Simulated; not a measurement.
# ZnCuO3, r2SCAN: a self-consistent calculation at fixed positions

Program: an electronic-structure code (development build), plane waves with its own PAW datasets. The cell is a known structure type with other elements put in, then strained and with its atoms displaced. It was generated, and needn't be a real material.

## Input

Lengths are in Å, energies in eV and positions fractional. Keys for the starting density, mixing and convergence are left out.

```yaml
crystal:
  lattice:
    - [3.478928, 0.007527, -0.016378]
    - [0.007527, 3.503238, -0.006599]
    - [-0.016378, -0.006599, 3.45604]
  atoms:
    - { symbol: Zn, position: [0.993071, 0.971879, 0.018857] }
    - { symbol: Cu, position: [0.494205, 0.515429, 0.501126] }
    - { symbol: O, position: [0.450619, 0.477834, 0.034713] }
    - { symbol: O, position: [0.990303, 0.497041, 0.477984] }
    - { symbol: O, position: [0.522034, 0.018057, 0.507334] }
kpoints:
  mp_grid: { grid: [5, 5, 5], shift: [0.5, 0.5, 0.0] }
magnetization:
  spin_polarized: false
scf:
  occupations: { method: fermi_dirac }
  lower_state_search: "off"
hamiltonian:
  pseudopotentials: { kind: paw }
  xc: r2scan
basis:
  ecutwfc: 500
```

## Result

- Free energy: -11654.9718 eV per cell, -2330.9944 eV per atom (its zero depends on the PAW datasets)
- Energy extrapolated to zero smearing: -11654.9287 eV per cell
- Valence electrons: 49
- k-points at the start of the run: 63
- Spin: not polarised

Electrons near each atom are the smooth valence density's integral over a sphere (radii in Å: Zn 1.40, Cu 1.40, O 0.95). The spheres may overlap, only waves up to 11 Å⁻¹ are summed, and the values aren't ionic charges.

| Atom | Electrons |
|---|---|
| Zn 1 | 10.82 |
| Cu 2 | 22.13 |
| O 3 | 5.87 |
| O 4 | 5.83 |
| O 5 | 5.82 |

Long-wave Fourier components of the smooth valence density, as its integral over the cell times exp(-iG·r), in electrons:

| h k l | d, Å | Re | Im |
|---|---|---|---|
| 0 1 0 | 3.503 | -11.1 | 1.75 |
| 1 0 0 | 3.479 | -10.8 | -0.68 |
| 0 0 1 | 3.456 | -11.1 | -2.45 |
| 1 1 0 | 2.474 | 16.1 | 3.20 |
| 0 1 -1 | 2.465 | 16.4 | -0.54 |
| 1 0 -1 | 2.463 | 16.9 | -0.23 |
| 1 -1 0 | 2.463 | 16.3 | 1.32 |
| 0 1 1 | 2.456 | 16.4 | 0.59 |
| 1 0 1 | 2.440 | 16.5 | -2.03 |
| 1 1 -1 | 2.021 | 3.33 | 3.90 |
| 1 -1 -1 | 2.010 | 4.23 | -0.75 |
| 1 1 1 | 2.003 | 4.03 | 1.90 |
| 1 -1 1 | 2.002 | 4.15 | -2.87 |
| 0 2 0 | 1.752 | 22.6 | 0.27 |

This state isn't known to be the ground state.
